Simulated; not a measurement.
# Cs2Zr2F12, PBEsol: a self-consistent calculation at fixed positions

Program: an electronic-structure code (development build), plane waves with its own PAW datasets. The cell is a known structure type with other elements put in, at an estimated volume. It was generated, and needn't be a real material.

## Input

Lengths are in Å, energies in eV and positions fractional. Keys for the starting density, mixing and convergence are left out.

```yaml
crystal:
  lattice:
    - [3.982828, 5.888944, 0.0]
    - [3.982828, -5.888944, 0.0]
    - [0.0, 0.0, -5.715237]
  atoms:
    - { symbol: Cs, position: [0.25, 0.75, 0.5584] }
    - { symbol: Cs, position: [0.75, 0.25, 0.4416] }
    - { symbol: Zr, position: [0.25, 0.25, 0.0] }
    - { symbol: Zr, position: [0.75, 0.75, 0.0] }
    - { symbol: F, position: [0.43, 0.57, 0.847] }
    - { symbol: F, position: [0.07, 0.93, 0.847] }
    - { symbol: F, position: [0.57, 0.43, 0.153] }
    - { symbol: F, position: [0.93, 0.07, 0.153] }
    - { symbol: F, position: [0.677, 0.927, 0.753] }
    - { symbol: F, position: [0.823, 0.573, 0.753] }
    - { symbol: F, position: [0.927, 0.677, 0.247] }
    - { symbol: F, position: [0.573, 0.823, 0.247] }
    - { symbol: F, position: [0.323, 0.073, 0.247] }
    - { symbol: F, position: [0.177, 0.427, 0.247] }
    - { symbol: F, position: [0.073, 0.323, 0.753] }
    - { symbol: F, position: [0.427, 0.177, 0.753] }
kpoints:
  mp_grid: { grid: [3, 3, 3], shift: [0.5, 0.5, 0.5] }
magnetization:
  spin_polarized: false
scf:
  occupations: { method: fermi_dirac }
  lower_state_search: "off"
hamiltonian:
  pseudopotentials: { kind: paw }
  xc: pbesol
basis:
  ecutwfc: 420
```

## Result

- Free energy: -29048.0848 eV per cell, -1815.5053 eV per atom (its zero depends on the PAW datasets)
- Energy extrapolated to zero smearing: -29047.8444 eV per cell
- Valence electrons: 126
- k-points at the start of the run: 8
- Spin: not polarised

Electrons near each atom are the smooth valence density's integral over a sphere (radii in Å: Cs 1.40, Zr 1.40, F 0.96). The spheres may overlap, only waves up to 11 Å⁻¹ are summed, and the values aren't ionic charges.

| Atom | Electrons |
|---|---|
| Cs 1 | 6.68 |
| Cs 2 | 6.68 |
| Zr 3 | 9.97 |
| Zr 4 | 9.97 |
| F 5 | 6.63 |
| F 6 | 6.63 |
| F 7 | 6.63 |
| F 8 | 6.63 |
| F 9 | 6.64 |
| F 10 | 6.64 |
| F 11 | 6.64 |
| F 12 | 6.64 |
| F 13 | 6.64 |
| F 14 | 6.64 |
| F 15 | 6.64 |
| F 16 | 6.64 |

Long-wave Fourier components of the smooth valence density, as its integral over the cell times exp(-iG·r), in electrons:

| h k l | d, Å | Re | Im |
|---|---|---|---|
| 1 -1 0 | 5.889 | 22.4 | 0.00 |
| 0 0 1 | 5.715 | 22.5 | 0.00 |
| 0 1 1 | 4.320 | -0.98 | 0.00 |
| 0 1 -1 | 4.320 | 0.98 | 0.00 |
| 1 0 1 | 4.320 | 0.98 | 0.00 |
| 1 0 -1 | 4.320 | -0.98 | 0.00 |
| 1 -1 1 | 4.101 | 33.1 | 0.00 |
| 1 -1 -1 | 4.101 | 33.1 | 0.00 |
| 1 1 0 | 3.983 | -20.0 | 0.00 |
| 0 2 0 | 3.299 | -5.28 | 0.00 |
| 2 0 0 | 3.299 | -5.28 | 0.00 |
| 1 1 1 | 3.268 | -6.82 | 0.00 |
| 1 1 -1 | 3.268 | -6.82 | 0.00 |
| 1 -2 1 | 2.998 | 5.18 | 0.00 |

This state isn't known to be the ground state.
